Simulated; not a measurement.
# S4Se4, a composed functional: a self-consistent calculation at fixed positions

Program: an electronic-structure code (development build), plane waves with its own PAW datasets. The cell is a known structure type with other elements put in, then strained and with its atoms displaced. It was generated, and needn't be a real material.

## Input

Lengths are in Å, energies in eV and positions fractional. Keys for the starting density, mixing and convergence are left out.

```yaml
crystal:
  lattice:
    - [-0.04807, 3.445986, -0.005268]
    - [6.669112, -1.811403, 0.18951]
    - [-0.503451, 1.738214, -7.892589]
  atoms:
    - { symbol: S, position: [0.635417, 0.118151, 0.837953] }
    - { symbol: S, position: [0.379017, 0.876414, 0.194941] }
    - { symbol: Se, position: [0.911122, 0.707955, 0.829515] }
    - { symbol: Se, position: [0.017815, 0.312826, 0.174278] }
    - { symbol: S, position: [0.145995, 0.786917, 0.54027] }
    - { symbol: S, position: [0.9525, 0.232674, 0.428152] }
    - { symbol: Se, position: [0.260659, 0.410062, 0.823865] }
    - { symbol: Se, position: [0.67276, 0.587451, 0.197414] }
kpoints:
  mp_grid: { grid: [3, 2, 1], shift: [0, 0, 0] }
magnetization:
  spin_polarized: false
scf:
  occupations: { method: fermi_dirac }
hamiltonian:
  pseudopotentials: { kind: paw }
  xc:
    exchange: pbe
    correlation: pbe
    exx: { coeff: 0.436, omega: 0.304 }
basis:
  ecutwfc: 420
```

## Result

The hybrid ran on the mesh above. Its free energy and density were then corrected to a 6×3×3 mesh, by adding the change that a PBE run showed between the two meshes.

- Free energy: -25490.5248 eV per cell, -3186.3156 eV per atom (its zero depends on the PAW datasets)
- Valence electrons: 88
- k-points at the start of the run: 4
- Spin: not polarised

Electrons near each atom are the smooth valence density's integral over a sphere (radii in Å: S 1.32, Se 1.40). The spheres may overlap, only waves up to 11 Å⁻¹ are summed, and the values aren't ionic charges.

| Atom | Electrons |
|---|---|
| S 1 | 4.99 |
| S 2 | 5.01 |
| Se 3 | 14.83 |
| Se 4 | 15.10 |
| S 5 | 4.93 |
| S 6 | 5.11 |
| Se 7 | 14.78 |
| Se 8 | 14.89 |

Long-wave Fourier components of the smooth valence density, as its integral over the cell times exp(-iG·r), in electrons:

| h k l | d, Å | Re | Im |
|---|---|---|---|
| 0 0 1 | 7.873 | 20.1 | -2.34 |
| 0 1 0 | 6.620 | -24.9 | 0.48 |
| 0 1 -1 | 5.304 | -4.70 | -3.28 |
| 0 1 1 | 4.859 | -18.4 | 0.92 |
| 0 0 2 | 3.937 | -29.9 | 4.69 |
| 0 1 -2 | 3.523 | 18.4 | -0.73 |
| 0 2 0 | 3.310 | -12.8 | 3.12 |
| 1 -1 1 | 3.299 | 13.2 | 4.30 |
| 1 -1 0 | 3.266 | 8.46 | 4.35 |
| 0 1 2 | 3.259 | 13.0 | -1.04 |
| 1 0 0 | 3.255 | 15.3 | 2.16 |
| 1 0 1 | 3.228 | 12.2 | 4.65 |
| 0 2 -1 | 3.153 | 2.37 | 2.36 |
| 0 2 1 | 2.959 | -2.25 | -0.20 |

This state isn't known to be the ground state.
